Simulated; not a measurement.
# In5HRb, a composed functional: a self-consistent calculation at fixed positions

Program: an electronic-structure code (development build), plane waves with its own PAW datasets. The cell is a known structure type with other elements put in, at an estimated volume. It was generated, and needn't be a real material.

## Input

Lengths are in Å, energies in eV and positions fractional. Keys for the starting density, mixing and convergence are left out.

```yaml
crystal:
  lattice:
    - [4.70563, 0.0, 0.0]
    - [0.0, 4.70563, 0.0]
    - [0.0, 0.0, 7.539947]
  atoms:
    - { symbol: In, position: [0.5, 0.5, 0.0] }
    - { symbol: H, position: [0.0, 0.0, 0.5] }
    - { symbol: In, position: [0.5, 0.0, 0.29974] }
    - { symbol: In, position: [0.0, 0.5, 0.29974] }
    - { symbol: In, position: [0.5, 0.0, 0.70026] }
    - { symbol: In, position: [0.0, 0.5, 0.70026] }
    - { symbol: Rb, position: [0.0, 0.0, 0.0] }
kpoints:
  mp_grid: { grid: [2, 2, 2], shift: [0, 0, 0] }
magnetization:
  spin_polarized: false
scf:
  occupations: { method: fermi_dirac, width: 0.0115 }
hamiltonian:
  pseudopotentials: { kind: paw }
  xc:
    exchange: pbe
    correlation: pbe
    exx: { coeff: 0.404, omega: 0.158 }
basis:
  ecutwfc: 420
```

## Result

The hybrid ran on the mesh above. Its free energy and density were then corrected to a 4×4×3 mesh, by adding the change that a PBE run showed between the two meshes.

- Free energy: -31304.9864 eV per cell, -4472.1409 eV per atom (its zero depends on the PAW datasets)
- Valence electrons: 75
- k-points at the start of the run: 6
- Spin: not polarised

Electrons near each atom are the smooth valence density's integral over a sphere (radii in Å: In 1.40, H 0.66, Rb 1.40). The spheres may overlap, only waves up to 11 Å⁻¹ are summed, and the values aren't ionic charges.

| Atom | Electrons |
|---|---|
| In 1 | 11.45 |
| H 2 | 0.49 |
| In 3 | 11.37 |
| In 4 | 11.37 |
| In 5 | 11.37 |
| In 6 | 11.37 |
| Rb 7 | 7.64 |

Long-wave Fourier components of the smooth valence density, as its integral over the cell times exp(-iG·r), in electrons:

| h k l | d, Å | Re | Im |
|---|---|---|---|
| 0 0 1 | 7.540 | 4.14 | 0.00 |
| 0 1 0 | 4.706 | -3.08 | 0.00 |
| 1 0 0 | 4.706 | -3.08 | 0.00 |
| 0 1 1 | 3.992 | -4.57 | 0.00 |
| 0 1 -1 | 3.992 | -4.57 | 0.00 |
| 1 0 1 | 3.992 | -4.57 | 0.00 |
| 1 0 -1 | 3.992 | -4.57 | 0.00 |
| 0 0 2 | 3.770 | -13.9 | 0.00 |
| 1 1 0 | 3.327 | -19.2 | 0.00 |
| 1 -1 0 | 3.327 | -19.2 | 0.00 |
| 1 1 1 | 3.044 | 20.5 | 0.00 |
| 1 1 -1 | 3.044 | 20.5 | 0.00 |
| 1 -1 1 | 3.044 | 20.5 | 0.00 |
| 1 -1 -1 | 3.044 | 20.5 | 0.00 |

This state isn't known to be the ground state.
